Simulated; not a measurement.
# Mo2Fe2Sr4O12, PBE +U: a self-consistent calculation at fixed positions

Program: an electronic-structure code (development build), plane waves with its own PAW datasets. The cell is a known structure type with other elements put in, at an estimated volume. It was generated, and needn't be a real material.

## Input

Lengths are in Å, energies in eV and positions fractional. Keys for the starting density, mixing and convergence are left out.

```yaml
crystal:
  lattice:
    - [0.0, 3.99253702, 3.99253702]
    - [7.98507404, 0.0, 7.98507404]
    - [3.99253702, 3.99253702, 0.0]
  atoms:
    - { symbol: Mo, position: [0.0, 0.0, 0.0] }
    - { symbol: Mo, position: [0.0, 0.5, 0.0] }
    - { symbol: Fe, position: [0.5, 0.25, 0.5] }
    - { symbol: Fe, position: [0.5, 0.75, 0.5] }
    - { symbol: Sr, position: [0.25, 0.125, 0.25] }
    - { symbol: Sr, position: [0.25, 0.625, 0.25] }
    - { symbol: Sr, position: [0.75, 0.375, 0.75] }
    - { symbol: Sr, position: [0.75, 0.875, 0.75] }
    - { symbol: O, position: [0.75, 0.125, 0.25] }
    - { symbol: O, position: [0.75, 0.625, 0.25] }
    - { symbol: O, position: [0.25, 0.375, 0.25] }
    - { symbol: O, position: [0.25, 0.875, 0.25] }
    - { symbol: O, position: [0.25, 0.375, 0.75] }
    - { symbol: O, position: [0.25, 0.875, 0.75] }
    - { symbol: O, position: [0.75, 0.125, 0.75] }
    - { symbol: O, position: [0.75, 0.625, 0.75] }
    - { symbol: O, position: [0.25, 0.125, 0.75] }
    - { symbol: O, position: [0.25, 0.625, 0.75] }
    - { symbol: O, position: [0.75, 0.375, 0.25] }
    - { symbol: O, position: [0.75, 0.875, 0.25] }
kpoints:
  mp_grid: { grid: [4, 2, 4], shift: [0.0, 0.5, 0.0] }
magnetization:
  spin_polarized: true
scf:
  occupations: { method: methfessel_paxton, width: 0.2003 }
hamiltonian:
  pseudopotentials: { kind: paw }
  xc: pbe
  hubbard:
    projectors: atomic
    sites:
      - { species: Fe, l: d, u: 4.24, j: 0.45 }
      - { species: Mo, l: d, u: 1.9, j: 0.85 }
basis:
  ecutwfc: 420
```

## Result

- Free energy: -39868.3943 eV per cell, -1993.4197 eV per atom (its zero depends on the PAW datasets)
- Energy extrapolated to zero smearing: -39868.3897 eV per cell
- Valence electrons: 172
- k-points at the start of the run: 16 (the crystal's symmetry wasn't imposed)
- Spin: collinear
- Total spin moment of the cell: about 8.0 μB

Electrons near each atom are the smooth valence density's integral over a sphere (radii in Å: Mo 1.40, Fe 1.40, Sr 1.40, O 0.95). The spheres may overlap, only waves up to 11 Å⁻¹ are summed, and the values aren't ionic charges. The spin moments are the program's own, from other spheres that don't overlap.

| Atom | Electrons | Spin moment, μB |
|---|---|---|
| Mo 1 | 13.20 | -0.35 |
| Mo 2 | 13.20 | -0.35 |
| Fe 3 | 15.99 | 3.75 |
| Fe 4 | 15.99 | 3.75 |
| Sr 5 | 8.01 | 0.00 |
| Sr 6 | 8.01 | 0.00 |
| Sr 7 | 8.01 | 0.00 |
| Sr 8 | 8.01 | 0.00 |
| O 9 | 5.70 | 0.09 |
| O 10 | 5.70 | 0.09 |
| O 11 | 5.70 | 0.09 |
| O 12 | 5.70 | 0.09 |
| O 13 | 5.70 | 0.09 |
| O 14 | 5.70 | 0.09 |
| O 15 | 5.70 | 0.09 |
| O 16 | 5.70 | 0.09 |
| O 17 | 5.70 | 0.09 |
| O 18 | 5.70 | 0.09 |
| O 19 | 5.70 | 0.09 |
| O 20 | 5.70 | 0.09 |

Long-wave Fourier components of the smooth valence density, as its integral over the cell times exp(-iG·r), in electrons:

| h k l | d, Å | Re | Im |
|---|---|---|---|
| 1 2 1 | 4.610 | -6.06 | 0.00 |
| 0 2 0 | 4.610 | -6.06 | 0.00 |
| 1 0 0 | 4.610 | -6.06 | 0.00 |
| 0 0 1 | 4.610 | -6.06 | 0.00 |
| 0 2 1 | 3.993 | 40.7 | 0.00 |
| 1 0 1 | 3.993 | 40.7 | 0.00 |
| 1 2 0 | 3.993 | 40.7 | 0.00 |
| 0 2 -1 | 2.823 | 35.5 | 0.00 |
| 1 0 -1 | 2.823 | 35.5 | 0.00 |
| 1 2 2 | 2.823 | 35.5 | 0.00 |
| 1 4 1 | 2.823 | 35.5 | 0.00 |
| 1 -2 0 | 2.823 | 35.5 | 0.00 |
| 2 2 1 | 2.823 | 35.5 | 0.00 |
| 0 2 2 | 2.408 | -7.90 | 0.00 |

This state isn't known to be the ground state.
